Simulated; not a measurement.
# Sr4Pd4Sn2, r2SCAN: a self-consistent calculation at fixed positions

Program: an electronic-structure code (development build), plane waves with its own PAW datasets. The cell is a known structure type with other elements put in, then strained and with its atoms displaced. It was generated, and needn't be a real material.

## Input

Lengths are in Å, energies in eV and positions fractional. Keys for the starting density, mixing and convergence are left out.

```yaml
crystal:
  lattice:
    - [0.004214, 6.149456, -0.050077]
    - [5.349862, -3.071066, -0.031876]
    - [2.092594, 0.068338, -8.38378]
  atoms:
    - { symbol: Sr, position: [0.456699, 0.691274, 0.650663] }
    - { symbol: Sr, position: [0.781057, 0.325427, 0.834401] }
    - { symbol: Sr, position: [0.562079, 0.318899, 0.361957] }
    - { symbol: Sr, position: [0.20867, 0.686702, 0.145135] }
    - { symbol: Pd, position: [0.244633, 0.260933, 0.021964] }
    - { symbol: Pd, position: [0.023878, 0.753084, 0.491906] }
    - { symbol: Pd, position: [0.736109, 0.768325, 0.971956] }
    - { symbol: Pd, position: [0.989101, 0.280876, 0.494849] }
    - { symbol: Sn, position: [0.175152, 0.047566, 0.724544] }
    - { symbol: Sn, position: [0.859442, 0.975774, 0.271958] }
kpoints:
  mp_grid: { grid: [4, 4, 2], shift: [0.5, 0.0, 0.5] }
magnetization:
  spin_polarized: false
scf:
  occupations: { method: gaussian, width: 0.1 }
  lower_state_search: "off"
hamiltonian:
  pseudopotentials: { kind: paw }
  xc: r2scan
basis:
  ecutwfc: 500
```

## Result

- Free energy: -54247.3490 eV per cell, -5424.7349 eV per atom (its zero depends on the PAW datasets)
- Energy extrapolated to zero smearing: -54247.3272 eV per cell
- Valence electrons: 140
- k-points at the start of the run: 16
- Spin: not polarised

Electrons near each atom are the smooth valence density's integral over a sphere (radii in Å: Sr 1.40, Pd 1.40, Sn 1.40). The spheres may overlap, only waves up to 11 Å⁻¹ are summed, and the values aren't ionic charges.

| Atom | Electrons |
|---|---|
| Sr 1 | 8.03 |
| Sr 2 | 8.00 |
| Sr 3 | 8.04 |
| Sr 4 | 8.00 |
| Pd 5 | 17.19 |
| Pd 6 | 17.32 |
| Pd 7 | 17.17 |
| Pd 8 | 17.29 |
| Sn 9 | 12.26 |
| Sn 10 | 12.29 |

Long-wave Fourier components of the smooth valence density, as its integral over the cell times exp(-iG·r), in electrons:

| h k l | d, Å | Re | Im |
|---|---|---|---|
| 0 0 1 | 8.360 | -5.23 | 0.26 |
| 1 -1 0 | 5.293 | 28.1 | 2.73 |
| 1 0 0 | 5.281 | 32.1 | -1.77 |
| 0 1 0 | 5.179 | 8.34 | -0.98 |
| 0 1 1 | 5.004 | 1.03 | 0.71 |
| 1 0 1 | 4.784 | -17.0 | -4.15 |
| 1 -1 -1 | 4.725 | 18.9 | 5.03 |
| 1 -1 1 | 4.256 | 30.2 | 5.22 |
| 1 0 -1 | 4.203 | -27.5 | 4.29 |
| 0 0 2 | 4.180 | 28.3 | 2.65 |
| 0 1 -1 | 3.976 | -0.36 | 1.05 |
| 0 1 2 | 3.748 | -7.30 | 1.26 |
| 1 0 2 | 3.532 | -8.58 | -0.07 |
| 1 -1 -2 | 3.481 | 1.68 | 2.87 |

This state isn't known to be the ground state.
